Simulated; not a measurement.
# P2Sr2Ag2, r2SCAN: a self-consistent calculation at fixed positions

Program: an electronic-structure code (development build), plane waves with its own PAW datasets. The cell is a slab in vacuum. It was generated, and needn't be a real material.

## Input

Lengths are in Å, energies in eV and positions fractional. Keys for the starting density, mixing and convergence are left out.

```yaml
crystal:
  lattice:
    - [8.267384, 0.0, 0.0]
    - [-0.172767, -4.513146, 0.0]
    - [0.0, 0.0, 19.88807088]
  atoms:
    - { symbol: P, position: [0.246456, 0.462547, 0.49844] }
    - { symbol: P, position: [0.722774, 0.940175, 0.5678917] }
    - { symbol: Sr, position: [0.011571, 0.946502, 0.42739188] }
    - { symbol: Sr, position: [0.501982, 0.950252, 0.43907874] }
    - { symbol: Ag, position: [0.7207, 0.430816, 0.5003152] }
    - { symbol: Ag, position: [0.245669, 0.93384, 0.57260812] }
kpoints:
  mp_grid: { grid: [2, 4, 1], shift: [0.5, 0.0, 0.0] }
magnetization:
  spin_polarized: false
scf:
  occupations: { method: fermi_dirac }
  lower_state_search: "off"
hamiltonian:
  pseudopotentials: { kind: paw }
  xc: r2scan
efield:
  axis: 3
  dipole_correction: true
basis:
  ecutwfc: 500
```

## Result

- Free energy: -23834.7076 eV per cell, -3972.4513 eV per atom (its zero depends on the PAW datasets)
- Energy extrapolated to zero smearing: -23834.6023 eV per cell
- Valence electrons: 68
- k-points at the start of the run: 4
- Spin: not polarised

Electrons near each atom are the smooth valence density's integral over a sphere (radii in Å: P 1.39, Sr 1.40, Ag 1.40). The spheres may overlap, only waves up to 11 Å⁻¹ are summed, and the values aren't ionic charges.

| Atom | Electrons |
|---|---|
| P 1 | 4.25 |
| P 2 | 4.08 |
| Sr 3 | 7.93 |
| Sr 4 | 8.00 |
| Ag 5 | 18.03 |
| Ag 6 | 17.88 |

Long-wave Fourier components of the smooth valence density, as the integral over the cell of the density times exp(-iG·r), in electrons:

| h k l | d, Å | Re | Im |
|---|---|---|---|
| 0 0 1 | 19.888 | -62.9 | 2.51 |
| 0 0 2 | 9.944 | 49.3 | -4.60 |
| 1 0 0 | 8.261 | -3.50 | -0.80 |
| 1 0 1 | 7.629 | 9.33 | -1.27 |
| 1 0 -1 | 7.629 | -1.95 | 0.02 |
| 0 0 3 | 6.629 | -31.5 | 5.58 |
| 1 0 2 | 6.354 | -14.1 | 5.44 |
| 1 0 -2 | 6.354 | 5.80 | 3.65 |
| 1 0 3 | 5.170 | 16.5 | -10.6 |
| 1 0 -3 | 5.170 | -7.38 | -9.36 |
| 0 0 4 | 4.972 | 14.2 | -4.99 |
| 0 1 0 | 4.513 | 12.1 | 4.25 |
| 0 1 1 | 4.401 | -10.8 | -0.50 |
| 0 1 -1 | 4.401 | -7.61 | -5.71 |

This state isn't known to be the ground state.
